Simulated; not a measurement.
# Mg6Sb4, a composed functional: a self-consistent calculation at fixed positions

Program: an electronic-structure code (development build), plane waves with its own PAW datasets. The cell is strained, with displaced atoms. It was generated, and needn't be a real material.

## Input

Lengths are in Å, energies in eV and positions fractional. Keys for the starting density, mixing and convergence are left out.

```yaml
crystal:
  lattice:
    - [7.066013, 4.159921, -0.07034]
    - [-2.288611, 4.044347, -0.029164]
    - [-0.032545, -0.072025, 7.189308]
  atoms:
    - { symbol: Mg, position: [0.003349, 0.99333, 0.999975] }
    - { symbol: Mg, position: [0.50428, 0.49513, 0.995747] }
    - { symbol: Sb, position: [0.1628, 0.5119, 0.228167] }
    - { symbol: Sb, position: [0.665605, 0.001321, 0.229222] }
    - { symbol: Sb, position: [0.331404, 0.995734, 0.760118] }
    - { symbol: Sb, position: [0.837244, 0.484114, 0.766672] }
    - { symbol: Mg, position: [0.164714, 0.482012, 0.642999] }
    - { symbol: Mg, position: [0.67256, 0.013745, 0.638063] }
    - { symbol: Mg, position: [0.328842, 0.992696, 0.365553] }
    - { symbol: Mg, position: [0.836033, 0.515851, 0.372939] }
kpoints:
  mp_grid: { grid: [3, 4, 3], shift: [0.5, 0.0, 0.0] }
magnetization:
  spin_polarized: false
scf:
  occupations: { method: fermi_dirac }
  lower_state_search: "off"
hamiltonian:
  pseudopotentials: { kind: paw }
  xc: { exchange: r2scan, correlation: pbe }
basis:
  ecutwfc: 500
```

## Result

- Free energy: -37558.6507 eV per cell, -3755.8651 eV per atom (its zero depends on the PAW datasets)
- Energy extrapolated to zero smearing: -37558.6493 eV per cell
- Valence electrons: 120
- k-points at the start of the run: 19
- Spin: not polarised

Electrons near each atom are the smooth valence density's integral over a sphere (radii in Å: Mg 1.40, Sb 1.40). The spheres may overlap, only waves up to 11 Å⁻¹ are summed, and the values aren't ionic charges.

| Atom | Electrons |
|---|---|
| Mg 1 | 8.59 |
| Mg 2 | 8.57 |
| Sb 3 | 13.25 |
| Sb 4 | 13.23 |
| Sb 5 | 13.27 |
| Sb 6 | 13.28 |
| Mg 7 | 8.85 |
| Mg 8 | 8.83 |
| Mg 9 | 8.83 |
| Mg 10 | 8.84 |

Long-wave Fourier components of the smooth valence density, as its integral over the cell times exp(-iG·r), in electrons:

| h k l | d, Å | Re | Im |
|---|---|---|---|
| 1 0 0 | 8.197 | 1.42 | -0.07 |
| 0 0 1 | 7.188 | 0.02 | 1.09 |
| 1 0 -1 | 5.452 | -0.14 | -0.23 |
| 1 0 1 | 5.359 | -0.13 | 0.21 |
| 0 1 0 | 4.646 | 0.14 | -0.43 |
| 2 0 0 | 4.099 | -22.1 | -0.85 |
| 1 1 0 | 4.072 | -20.9 | -0.02 |
| 1 -1 0 | 4.013 | -23.7 | -0.87 |
| 0 1 -1 | 3.924 | -4.03 | 0.86 |
| 0 1 1 | 3.880 | 3.11 | -0.27 |
| 0 0 2 | 3.594 | -29.0 | -1.38 |
| 2 0 -1 | 3.587 | 39.4 | -1.69 |
| 1 1 -1 | 3.573 | 6.41 | 0.98 |
| 2 0 1 | 3.534 | 7.03 | -2.93 |

This state isn't known to be the ground state.
